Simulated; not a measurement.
# Co6Al4Si6, a composed functional +U: a self-consistent calculation at fixed positions

Program: an electronic-structure code (development build), plane waves with its own PAW datasets. The cell is a known structure type with other elements put in, at an estimated volume. It was generated, and needn't be a real material.

## Input

Lengths are in Å, energies in eV and positions fractional. Keys for the starting density, mixing and convergence are left out.

```yaml
crystal:
  lattice:
    - [4.67635, 0.0, 0.0]
    - [-1.239416, 6.23838, 0.0]
    - [-2.068444, -1.927034, 6.98948]
  atoms:
    - { symbol: Co, position: [0.0379, 0.29782, 0.41027] }
    - { symbol: Co, position: [0.9621, 0.70218, 0.58973] }
    - { symbol: Co, position: [0.13449, 0.31956, 0.05623] }
    - { symbol: Co, position: [0.86551, 0.68044, 0.94377] }
    - { symbol: Co, position: [0.36147, 0.02378, 0.22702] }
    - { symbol: Co, position: [0.63853, 0.97622, 0.77298] }
    - { symbol: Al, position: [0.0633, 0.6522, 0.2757] }
    - { symbol: Al, position: [0.9367, 0.3478, 0.7243] }
    - { symbol: Al, position: [0.4058, 0.6734, 0.0383] }
    - { symbol: Al, position: [0.5942, 0.3266, 0.9617] }
    - { symbol: Si, position: [0.2808, 0.0509, 0.5372] }
    - { symbol: Si, position: [0.7192, 0.9491, 0.4628] }
    - { symbol: Si, position: [0.5428, 0.4147, 0.3476] }
    - { symbol: Si, position: [0.4572, 0.5853, 0.6524] }
    - { symbol: Si, position: [0.8222, 0.0191, 0.1174] }
    - { symbol: Si, position: [0.1778, 0.9809, 0.8826] }
kpoints:
  mp_grid: { grid: [4, 3, 3], shift: [0.5, 0.0, 0.0] }
magnetization:
  spin_polarized: false
scf:
  occupations: { method: fermi_dirac }
  lower_state_search: "off"
hamiltonian:
  pseudopotentials: { kind: paw }
  xc:
    exchange: { pbe: { weight: 1.0, kappa: 0.688, mu: 0.186 } }
    correlation: lyp
  hubbard:
    projectors: all-electron-ortho-atomic
    sites: [{ species: Co, l: d, u_eff: 4.23 }]
basis:
  ecutwfc: 420
```

## Result

- Free energy: -36573.1592 eV per cell, -2285.8224 eV per atom (its zero depends on the PAW datasets)
- Energy extrapolated to zero smearing: -36573.0527 eV per cell
- Valence electrons: 138
- k-points at the start of the run: 18
- Spin: not polarised

Electrons near each atom are the smooth valence density's integral over a sphere (radii in Å: Co 1.39, Al 1.40, Si 1.40). The spheres may overlap, only waves up to 11 Å⁻¹ are summed, and the values aren't ionic charges.

| Atom | Electrons |
|---|---|
| Co 1 | 17.14 |
| Co 2 | 17.14 |
| Co 3 | 17.33 |
| Co 4 | 17.33 |
| Co 5 | 17.30 |
| Co 6 | 17.30 |
| Al 7 | 2.29 |
| Al 8 | 2.29 |
| Al 9 | 2.52 |
| Al 10 | 2.52 |
| Si 11 | 3.69 |
| Si 12 | 3.69 |
| Si 13 | 3.54 |
| Si 14 | 3.54 |
| Si 15 | 3.73 |
| Si 16 | 3.73 |

Eigenvalues of the Hubbard occupation matrices (for one spin):

- Co 1 3d: 0.76 0.80 0.83 0.85 0.88
- Co 2 3d: 0.76 0.80 0.83 0.85 0.88
- Co 3 3d: 0.79 0.81 0.82 0.86 0.86
- Co 4 3d: 0.79 0.81 0.82 0.86 0.86
- Co 5 3d: 0.78 0.79 0.82 0.86 0.88
- Co 6 3d: 0.78 0.79 0.82 0.86 0.88

Long-wave Fourier components of the smooth valence density, as its integral over the cell times exp(-iG·r), in electrons:

| h k l | d, Å | Re | Im |
|---|---|---|---|
| 0 0 1 | 6.989 | 6.18 | 0.00 |
| 0 1 0 | 6.014 | 10.6 | 0.00 |
| 0 1 -1 | 5.309 | 28.7 | 0.00 |
| 1 0 -1 | 4.378 | 23.9 | 0.00 |
| 1 0 0 | 4.337 | 26.2 | 0.00 |
| 1 -1 0 | 4.064 | -3.24 | 0.00 |
| 0 1 1 | 4.057 | -27.1 | 0.00 |
| 1 -1 -1 | 3.721 | 8.30 | 0.00 |
| 0 0 2 | 3.495 | 8.40 | 0.00 |
| 0 1 -2 | 3.446 | -41.4 | 0.00 |
| 1 1 -1 | 3.382 | 15.3 | 0.00 |
| 1 -1 1 | 3.336 | 9.18 | 0.00 |
| 1 0 -2 | 3.295 | 52.0 | 0.00 |
| 1 0 1 | 3.243 | -34.5 | 0.00 |

This state isn't known to be the ground state.
